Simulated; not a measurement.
# F6W2, PBE with spin-orbit coupling: a self-consistent calculation at fixed positions

Program: an electronic-structure code (development build), plane waves with its own PAW datasets. The cell is a known structure type with other elements put in, then strained and with its atoms displaced. It was generated, and needn't be a real material.

## Input

Lengths are in Å, energies in eV and positions fractional. Keys for the starting density, mixing and convergence are left out.

```yaml
crystal:
  lattice:
    - [2.401007, -4.875784, -0.021579]
    - [2.414814, -1.798033, -4.414769]
    - [5.535381, -0.076824, -0.070506]
  atoms:
    - { symbol: F, position: [0.385107, 0.732219, 0.754359] }
    - { symbol: F, position: [0.121095, 0.40769, 0.772462] }
    - { symbol: F, position: [0.722076, 0.135219, 0.771448] }
    - { symbol: F, position: [0.646177, 0.176946, 0.295235] }
    - { symbol: F, position: [0.848428, 0.640791, 0.264943] }
    - { symbol: F, position: [0.242171, 0.907409, 0.233577] }
    - { symbol: W, position: [0.952494, 0.006053, 0.021656], spin: 1, spin_axis: [0.99982, -0.01388, -0.01274] }
    - { symbol: W, position: [0.522872, 0.513714, 0.44813], spin: 1, spin_axis: [0.99982, -0.01388, -0.01274] }
kpoints:
  mp_grid: { grid: [4, 4, 4], shift: [0.5, 0.5, 0.0] }
magnetization:
  noncollinear: true
  spin_orbit: true
scf:
  occupations: { method: gaussian, width: 0.1944 }
hamiltonian:
  pseudopotentials: { kind: paw_fr }
  xc: pbe
basis:
  ecutwfc: 420
```

## Result

- Free energy: -25665.3940 eV per cell, -3208.1742 eV per atom (its zero depends on the PAW datasets)
- Energy extrapolated to zero smearing: -25665.3940 eV per cell
- Valence electrons: 70
- k-points at the start of the run: 64
- Spin: spinor wavefunctions
- Total spin moment of the cell: about (0.0, 0.3, 0.4) μB

Electrons near each atom are the smooth valence density's integral over a sphere (radii in Å: F 0.96, W 1.40). The spheres may overlap, only waves up to 11 Å⁻¹ are summed, and the values aren't ionic charges. The spin moments are the program's own, under a smooth weight round each atom that overlaps its neighbours', so an atom can show some of a neighbour's spin and they needn't add up to the total.

| Atom | Electrons | Spin moment (x, y, z), μB |
|---|---|---|
| F 1 | 6.69 | -0.01, 0.03, -0.01 |
| F 2 | 6.66 | -0.01, 0.02, 0.00 |
| F 3 | 6.77 | 0.04, -0.07, 0.10 |
| F 4 | 6.86 | 0.03, -0.05, 0.09 |
| F 5 | 6.84 | -0.03, 0.07, -0.01 |
| F 6 | 6.74 | -0.01, 0.04, 0.00 |
| W 7 | 12.81 | 0.54, -1.08, 1.12 |
| W 8 | 12.56 | -0.56, 1.29, -0.87 |

Long-wave Fourier components of the smooth valence density, as its integral over the cell times exp(-iG·r), in electrons:

| h k l | d, Å | Re | Im |
|---|---|---|---|
| 0 0 1 | 4.691 | 0.71 | -4.28 |
| 1 0 0 | 4.495 | -1.46 | 5.79 |
| 0 1 0 | 4.387 | 2.20 | 1.28 |
| 1 1 1 | 4.384 | -1.90 | 1.15 |
| 1 1 0 | 3.960 | 20.4 | 2.12 |
| 0 1 1 | 3.853 | 22.1 | -4.48 |
| 1 0 1 | 3.841 | 24.5 | -0.74 |
| 1 0 -1 | 2.862 | 8.35 | -0.94 |
| 0 1 -1 | 2.801 | 8.96 | 3.16 |
| 1 1 2 | 2.761 | 6.34 | 1.19 |
| 2 1 1 | 2.715 | -2.61 | 2.54 |
| 1 -1 0 | 2.681 | -2.20 | 3.28 |
| 1 2 1 | 2.671 | 1.24 | 0.81 |
| 1 1 -1 | 2.451 | 1.83 | 2.57 |

This state isn't known to be the ground state.
